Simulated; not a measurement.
# BaNd2CoO5, a composed functional: a self-consistent calculation at fixed positions

Program: an electronic-structure code (development build), plane waves with its own PAW datasets. The cell matches entry 2002439 of the Crystallography Open Database, at 1.041 times its volume per atom.

## Input

Lengths are in Å, energies in eV and positions fractional. Keys for the starting density, mixing and convergence are left out.

```yaml
crystal:
  lattice:
    - [-1.92951328, 3.0179047, 5.97905901]
    - [1.92951328, -3.0179047, 5.97905901]
    - [1.92951328, 3.0179047, -5.97905901]
  atoms:
    - { symbol: Ba, position: [0.0, 0.0, 0.0] }
    - { symbol: Nd, position: [0.7031, 0.2031, 0.5] }
    - { symbol: Nd, position: [0.2969, 0.7969, 0.5] }
    - { symbol: Co, position: [0.5, 0.5, 0.0] }
    - { symbol: O, position: [0.5, 0.0, 0.5] }
    - { symbol: O, position: [0.11, 0.354, 0.756] }
    - { symbol: O, position: [0.598, 0.354, 0.244] }
    - { symbol: O, position: [0.89, 0.646, 0.244] }
    - { symbol: O, position: [0.402, 0.646, 0.756] }
kpoints:
  mp_grid: { grid: [4, 5, 6], shift: [0.5, 0.5, 0.5] }
magnetization:
  spin_polarized: false
scf:
  occupations: { method: fermi_dirac, width: 0.0818 }
  lower_state_search: "off"
hamiltonian:
  pseudopotentials: { kind: paw }
  xc: { exchange: { b88: 0.17, rpw86: 0.83 }, correlation: pbe }
basis:
  ecutwfc: 420
```

## Result

- Free energy: -28788.9202 eV per cell, -3198.7689 eV per atom (its zero depends on the PAW datasets)
- Energy extrapolated to zero smearing: -28788.5232 eV per cell
- Valence electrons: 85
- k-points at the start of the run: 60
- Spin: not polarised

Electrons near each atom are the smooth valence density's integral over a sphere (radii in Å: Ba 1.40, Nd 1.40, Co 1.39, O 0.95). The spheres may overlap, only waves up to 11 Å⁻¹ are summed, and the values aren't ionic charges.

| Atom | Electrons |
|---|---|
| Ba 1 | 7.32 |
| Nd 2 | 11.55 |
| Nd 3 | 11.55 |
| Co 4 | 16.78 |
| O 5 | 5.71 |
| O 6 | 5.60 |
| O 7 | 5.60 |
| O 8 | 5.60 |
| O 9 | 5.60 |

Long-wave Fourier components of the smooth valence density, as its integral over the cell times exp(-iG·r), in electrons:

| h k l | d, Å | Re | Im |
|---|---|---|---|
| 1 1 -1 | 5.979 | 4.03 | 0.00 |
| 0 1 -1 | 5.388 | -20.7 | 0.00 |
| 1 0 0 | 5.388 | -20.7 | 0.00 |
| 0 1 0 | 3.672 | -11.6 | 0.00 |
| 1 0 -1 | 3.672 | -11.6 | 0.00 |
| 1 2 -2 | 3.326 | -1.75 | 0.00 |
| 2 1 -1 | 3.326 | -1.75 | 0.00 |
| 0 0 1 | 3.251 | -1.61 | 0.00 |
| 1 -1 0 | 3.251 | -1.61 | 0.00 |
| 1 -1 1 | 3.018 | 15.5 | 0.00 |
| 2 2 -2 | 2.990 | 9.80 | 0.00 |
| 0 2 -1 | 2.856 | 21.1 | 0.00 |
| 1 1 0 | 2.856 | 21.1 | 0.00 |
| 1 1 -2 | 2.856 | 21.1 | 0.00 |

This state isn't known to be the ground state.
